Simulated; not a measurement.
# O2Nd2F2, a composed functional: a self-consistent calculation at fixed positions

Program: an electronic-structure code (development build), plane waves with its own PAW datasets. The cell matches entry 1531113 of the Crystallography Open Database, at 0.985 times its volume per atom.

## Input

Lengths are in Å, energies in eV and positions fractional. Keys for the starting density, mixing and convergence are left out.

```yaml
crystal:
  lattice:
    - [1.96499192, 1.13448566, 6.5093516]
    - [-1.96499192, 1.13448566, 6.5093516]
    - [0.0, -2.26897131, 6.5093516]
  atoms:
    - { symbol: O, position: [0.1218, 0.1218, 0.1218] }
    - { symbol: O, position: [0.8782, 0.8782, 0.8782] }
    - { symbol: Nd, position: [0.2424, 0.2424, 0.2424] }
    - { symbol: Nd, position: [0.7576, 0.7576, 0.7576] }
    - { symbol: F, position: [0.3701, 0.3701, 0.3701] }
    - { symbol: F, position: [0.6299, 0.6299, 0.6299] }
kpoints:
  mp_grid: { grid: [5, 5, 5], shift: [0.0, 0.0, 0.0] }
magnetization:
  spin_polarized: false
scf:
  occupations: { method: fermi_dirac }
  lower_state_search: standard
hamiltonian:
  pseudopotentials: { kind: paw }
  xc: { exchange: r2scan, correlation: pbe }
basis:
  ecutwfc: 500
```

## Result

- Free energy: -17452.7037 eV per cell, -2908.7840 eV per atom (its zero depends on the PAW datasets)
- Energy extrapolated to zero smearing: -17452.3313 eV per cell
- Valence electrons: 54
- k-points at the start of the run: 63 (the crystal's symmetry wasn't imposed)
- Spin: not polarised

Electrons near each atom are the smooth valence density's integral over a sphere (radii in Å: O 0.95, Nd 1.40, F 0.96). The spheres may overlap, only waves up to 11 Å⁻¹ are summed, and the values aren't ionic charges.

| Atom | Electrons |
|---|---|
| O 1 | 5.75 |
| O 2 | 5.75 |
| Nd 3 | 11.51 |
| Nd 4 | 11.51 |
| F 5 | 6.78 |
| F 6 | 6.78 |

Long-wave Fourier components of the smooth valence density, as its integral over the cell times exp(-iG·r), in electrons:

| h k l | d, Å | Re | Im |
|---|---|---|---|
| 1 1 1 | 6.509 | -0.66 | 0.00 |
| 0 1 0 | 3.353 | -0.15 | 0.00 |
| 1 0 0 | 3.353 | -0.15 | 0.00 |
| 0 0 1 | 3.353 | -0.15 | 0.00 |
| 2 2 2 | 3.255 | -12.9 | 0.00 |
| 0 1 1 | 3.214 | -14.5 | 0.00 |
| 1 0 1 | 3.214 | -14.5 | 0.00 |
| 1 1 0 | 3.214 | -14.5 | 0.00 |
| 1 2 1 | 2.792 | -7.62 | 0.00 |
| 2 1 1 | 2.792 | -7.62 | 0.00 |
| 1 1 2 | 2.792 | -7.62 | 0.00 |
| 1 2 2 | 2.566 | 2.11 | 0.00 |
| 2 1 2 | 2.566 | 2.11 | 0.00 |
| 2 2 1 | 2.566 | 2.11 | 0.00 |

This state isn't known to be the ground state.
